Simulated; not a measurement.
# NbNaO3, r2SCAN: a self-consistent calculation at fixed positions

Program: an electronic-structure code (development build), plane waves with its own PAW datasets. The cell matches entry 1011064 of the Crystallography Open Database, at 1.029 times its volume per atom.

## Input

Lengths are in Å, energies in eV and positions fractional. Keys for the starting density, mixing and convergence are left out.

```yaml
crystal:
  lattice:
    - [3.943691, 0.0, 0.0]
    - [0.0, 3.943691, 0.0]
    - [0.0, 0.0, 3.943691]
  atoms:
    - { symbol: Nb, position: [0.5, 0.5, 0.5] }
    - { symbol: Na, position: [0.0, 0.0, 0.0] }
    - { symbol: O, position: [0.5, 0.5, 0.0] }
    - { symbol: O, position: [0.0, 0.5, 0.5] }
    - { symbol: O, position: [0.5, 0.0, 0.5] }
kpoints:
  mp_grid: { grid: [5, 5, 5], shift: [0.0, 0.0, 0.0] }
magnetization:
  spin_polarized: false
scf:
  occupations: { method: gaussian, width: 0.016 }
  lower_state_search: "off"
hamiltonian:
  pseudopotentials: { kind: paw }
  xc: r2scan
basis:
  ecutwfc: 500
```

## Result

- Free energy: -7763.7308 eV per cell, -1552.7462 eV per atom (its zero depends on the PAW datasets)
- Energy extrapolated to zero smearing: -7763.7308 eV per cell
- Valence electrons: 40
- k-points at the start of the run: 10
- Spin: not polarised

Electrons near each atom are the smooth valence density's integral over a sphere (radii in Å: Nb 1.40, Na 1.40, O 0.95). The spheres may overlap, only waves up to 11 Å⁻¹ are summed, and the values aren't ionic charges.

| Atom | Electrons |
|---|---|
| Nb 1 | 12.05 |
| Na 2 | 8.20 |
| O 3 | 5.81 |
| O 4 | 5.81 |
| O 5 | 5.81 |

Long-wave Fourier components of the smooth valence density, as its integral over the cell times exp(-iG·r), in electrons:

| h k l | d, Å | Re | Im |
|---|---|---|---|
| 0 0 1 | 3.944 | -6.22 | 0.00 |
| 0 1 0 | 3.944 | -6.22 | 0.00 |
| 1 0 0 | 3.944 | -6.22 | 0.00 |
| 0 1 1 | 2.789 | 8.16 | 0.00 |
| 0 1 -1 | 2.789 | 8.16 | 0.00 |
| 1 0 1 | 2.789 | 8.16 | 0.00 |
| 1 0 -1 | 2.789 | 8.16 | 0.00 |
| 1 1 0 | 2.789 | 8.16 | 0.00 |
| 1 -1 0 | 2.789 | 8.16 | 0.00 |
| 1 1 1 | 2.277 | 11.9 | 0.00 |
| 1 1 -1 | 2.277 | 11.9 | 0.00 |
| 1 -1 1 | 2.277 | 11.9 | 0.00 |
| 1 -1 -1 | 2.277 | 11.9 | 0.00 |
| 0 0 2 | 1.972 | 17.9 | 0.00 |

This state isn't known to be the ground state.
